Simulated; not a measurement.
# Rb3Cl6Sc, r2SCAN: a self-consistent calculation at fixed positions

Program: an electronic-structure code (development build), plane waves with its own PAW datasets. The cell is a slab in vacuum. It was generated, and needn't be a real material.

## Input

Lengths are in Å, energies in eV and positions fractional. Keys for the starting density, mixing and convergence are left out.

```yaml
crystal:
  lattice:
    - [7.356976, 0.0, 0.0]
    - [3.770094, -6.351228, 0.0]
    - [0.0, 0.0, 14.390439]
  atoms:
    - { symbol: Rb, position: [0.465483, 0.572602, 0.368194] }
    - { symbol: Rb, position: [0.817878, 0.898869, 0.163136] }
    - { symbol: Rb, position: [0.518864, 0.547826, 0.053845] }
    - { symbol: Cl, position: [0.335075, 0.89817, 0.152157] }
    - { symbol: Cl, position: [0.042636, 0.03505, 0.355461] }
    - { symbol: Cl, position: [0.058576, 0.50391, 0.350831] }
    - { symbol: Cl, position: [0.32358, 0.355588, 0.161104] }
    - { symbol: Cl, position: [0.882424, 0.37059, 0.165933] }
    - { symbol: Cl, position: [0.47565, 0.038256, 0.369036] }
    - { symbol: Sc, position: [0.197561, 0.179413, 0.284015] }
kpoints:
  mp_grid: { grid: [3, 3, 1], shift: [0.5, 0.5, 0.0] }
magnetization:
  spin_polarized: false
scf:
  occupations: { method: fermi_dirac, width: 0.0152 }
  lower_state_search: "off"
hamiltonian:
  pseudopotentials: { kind: paw }
  xc: r2scan
basis:
  ecutwfc: 500
```

## Result

- Free energy: -18496.3040 eV per cell, -1849.6304 eV per atom (its zero depends on the PAW datasets)
- Energy extrapolated to zero smearing: -18496.3040 eV per cell
- Valence electrons: 80
- k-points at the start of the run: 5
- Spin: not polarised

Electrons near each atom are the smooth valence density's integral over a sphere (radii in Å: Rb 1.40, Cl 1.28, Sc 1.40). The spheres may overlap, only waves up to 11 Å⁻¹ are summed, and the values aren't ionic charges.

| Atom | Electrons |
|---|---|
| Rb 1 | 7.44 |
| Rb 2 | 7.43 |
| Rb 3 | 7.56 |
| Cl 4 | 6.30 |
| Cl 5 | 6.35 |
| Cl 6 | 6.31 |
| Cl 7 | 6.27 |
| Cl 8 | 6.27 |
| Cl 9 | 6.36 |
| Sc 10 | 10.11 |

Long-wave Fourier components of the smooth valence density, as its integral over the cell times exp(-iG·r), in electrons:

| h k l | d, Å | Re | Im |
|---|---|---|---|
| 0 0 1 | 14.390 | 2.52 | -60.3 |
| 0 0 2 | 7.195 | -19.0 | 1.08 |
| 1 1 0 | 6.406 | -3.18 | -10.9 |
| 0 1 0 | 6.351 | -0.92 | -7.24 |
| 1 0 0 | 6.326 | -3.85 | -14.4 |
| 1 1 1 | 5.852 | -2.80 | 6.43 |
| 1 1 -1 | 5.852 | 13.1 | -7.24 |
| 0 1 1 | 5.811 | -13.6 | -0.22 |
| 0 1 -1 | 5.811 | 2.94 | 5.57 |
| 1 0 1 | 5.791 | -17.6 | 4.12 |
| 1 0 -1 | 5.791 | 7.68 | 7.58 |
| 0 0 3 | 4.797 | 5.13 | -12.7 |
| 1 1 2 | 4.785 | 13.8 | 0.02 |
| 1 1 -2 | 4.785 | 9.26 | 5.65 |

This state isn't known to be the ground state.
